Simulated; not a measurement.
# Ag2YIn, HSE06: a self-consistent calculation at fixed positions

Program: an electronic-structure code (development build), plane waves with its own PAW datasets. The cell matches entry 1509655 of the Crystallography Open Database, at 0.988 times its volume per atom.

## Input

Lengths are in Å, energies in eV and positions fractional. Keys for the starting density, mixing and convergence are left out.

```yaml
crystal:
  lattice:
    - [0.0, 3.443162, 3.443162]
    - [3.443162, 0.0, 3.443162]
    - [3.443162, 3.443162, 0.0]
  atoms:
    - { symbol: Ag, position: [0.25, 0.25, 0.25] }
    - { symbol: Ag, position: [0.75, 0.75, 0.75] }
    - { symbol: "Y", position: [0.5, 0.5, 0.5] }
    - { symbol: In, position: [0.0, 0.0, 0.0] }
kpoints:
  mp_grid: { grid: [3, 3, 3], shift: [0, 0, 0] }
magnetization:
  spin_polarized: false
scf:
  occupations: { method: fermi_dirac }
hamiltonian:
  pseudopotentials: { kind: paw }
  xc: hse06
basis:
  ecutwfc: 420
```

## Result

The hybrid ran on the mesh above. Its free energy and density were then corrected to a 5×5×5 mesh, by adding the change that a PBE run showed between the two meshes.

- Free energy: -24642.1117 eV per cell, -6160.5279 eV per atom (its zero depends on the PAW datasets)
- Valence electrons: 62
- k-points at the start of the run: 4
- Spin: not polarised

Electrons near each atom are the smooth valence density's integral over a sphere (radii in Å: Ag 1.40, Y 1.40, In 1.40). The spheres may overlap, only waves up to 11 Å⁻¹ are summed, and the values aren't ionic charges.

| Atom | Electrons |
|---|---|
| Ag 1 | 18.19 |
| Ag 2 | 18.19 |
| Y 3 | 8.87 |
| In 4 | 11.52 |

Long-wave Fourier components of the smooth valence density, as the integral over the cell of the density times exp(-iG·r), in electrons:

| h k l | d, Å | Re | Im |
|---|---|---|---|
| 0 1 0 | 3.976 | 2.49 | 0.00 |
| 1 0 0 | 3.976 | 2.49 | 0.00 |
| 1 1 1 | 3.976 | 2.49 | 0.00 |
| 0 0 1 | 3.976 | 2.49 | 0.00 |
| 0 1 1 | 3.443 | -13.2 | 0.00 |
| 1 0 1 | 3.443 | -13.2 | 0.00 |
| 1 1 0 | 3.443 | -13.2 | 0.00 |
| 0 1 -1 | 2.435 | 31.1 | 0.00 |
| 1 0 -1 | 2.435 | 31.1 | 0.00 |
| 1 1 2 | 2.435 | 31.1 | 0.00 |
| 1 2 1 | 2.435 | 31.1 | 0.00 |
| 1 -1 0 | 2.435 | 31.1 | 0.00 |
| 2 1 1 | 2.435 | 31.1 | 0.00 |
| 0 2 1 | 2.076 | 1.92 | 0.00 |

This state isn't known to be the ground state.
